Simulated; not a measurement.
# Ba2Si4, PBE: a self-consistent calculation at fixed positions

Program: an electronic-structure code (development build), plane waves with its own PAW datasets. The cell is a known structure type with other elements put in, at an estimated volume. It was generated, and needn't be a real material.

## Input

Lengths are in Å, energies in eV and positions fractional. Keys for the starting density, mixing and convergence are left out.

```yaml
crystal:
  lattice:
    - [0.0, 4.698028, 0.0]
    - [4.698028, 0.0, 0.0]
    - [2.349014, 2.349014, -7.277251]
  atoms:
    - { symbol: Ba, position: [0.0, 0.0, 0.0] }
    - { symbol: Ba, position: [0.75, 0.25, 0.5] }
    - { symbol: Si, position: [0.415, 0.415, 0.17] }
    - { symbol: Si, position: [0.165, 0.665, 0.67] }
    - { symbol: Si, position: [0.335, 0.835, 0.33] }
    - { symbol: Si, position: [0.585, 0.585, 0.83] }
kpoints:
  mp_grid: { grid: [4, 4, 3], shift: [0.0, 0.0, 0.0] }
magnetization:
  spin_polarized: false
scf:
  occupations: { method: fermi_dirac, width: 0.0952 }
  lower_state_search: "off"
hamiltonian:
  pseudopotentials: { kind: paw }
  xc: pbe
basis:
  ecutwfc: 420
```

## Result

- Free energy: -14444.3523 eV per cell, -2407.3921 eV per atom (its zero depends on the PAW datasets)
- Energy extrapolated to zero smearing: -14444.3227 eV per cell
- Valence electrons: 36
- k-points at the start of the run: 17
- Spin: not polarised

Electrons near each atom are the smooth valence density's integral over a sphere (radii in Å: Ba 1.40, Si 1.40). The spheres may overlap, only waves up to 11 Å⁻¹ are summed, and the values aren't ionic charges.

| Atom | Electrons |
|---|---|
| Ba 1 | 7.40 |
| Ba 2 | 7.40 |
| Si 3 | 3.17 |
| Si 4 | 3.17 |
| Si 5 | 3.17 |
| Si 6 | 3.17 |

Long-wave Fourier components of the smooth valence density, as the integral over the cell of the density times exp(-iG·r), in electrons:

| h k l | d, Å | Re | Im |
|---|---|---|---|
| 0 1 0 | 4.471 | 1.98 | -1.98 |
| 0 1 1 | 4.471 | 1.98 | 1.98 |
| 1 0 0 | 4.471 | 1.98 | 1.98 |
| 1 0 1 | 4.471 | 1.98 | -1.98 |
| 0 0 2 | 3.639 | 5.58 | 0.00 |
| 0 1 2 | 3.375 | 4.18 | -4.18 |
| 0 1 -1 | 3.375 | 4.18 | 4.18 |
| 1 0 2 | 3.375 | 4.18 | 4.18 |
| 1 0 -1 | 3.375 | 4.18 | -4.18 |
| 1 1 0 | 3.022 | 8.97 | 0.00 |
| 1 1 2 | 3.022 | 8.97 | 0.00 |
| 1 -1 1 | 3.022 | 8.97 | 0.00 |
| 1 -1 -1 | 3.022 | 8.97 | 0.00 |
| 0 1 3 | 2.474 | 3.08 | 3.08 |

This state isn't known to be the ground state.
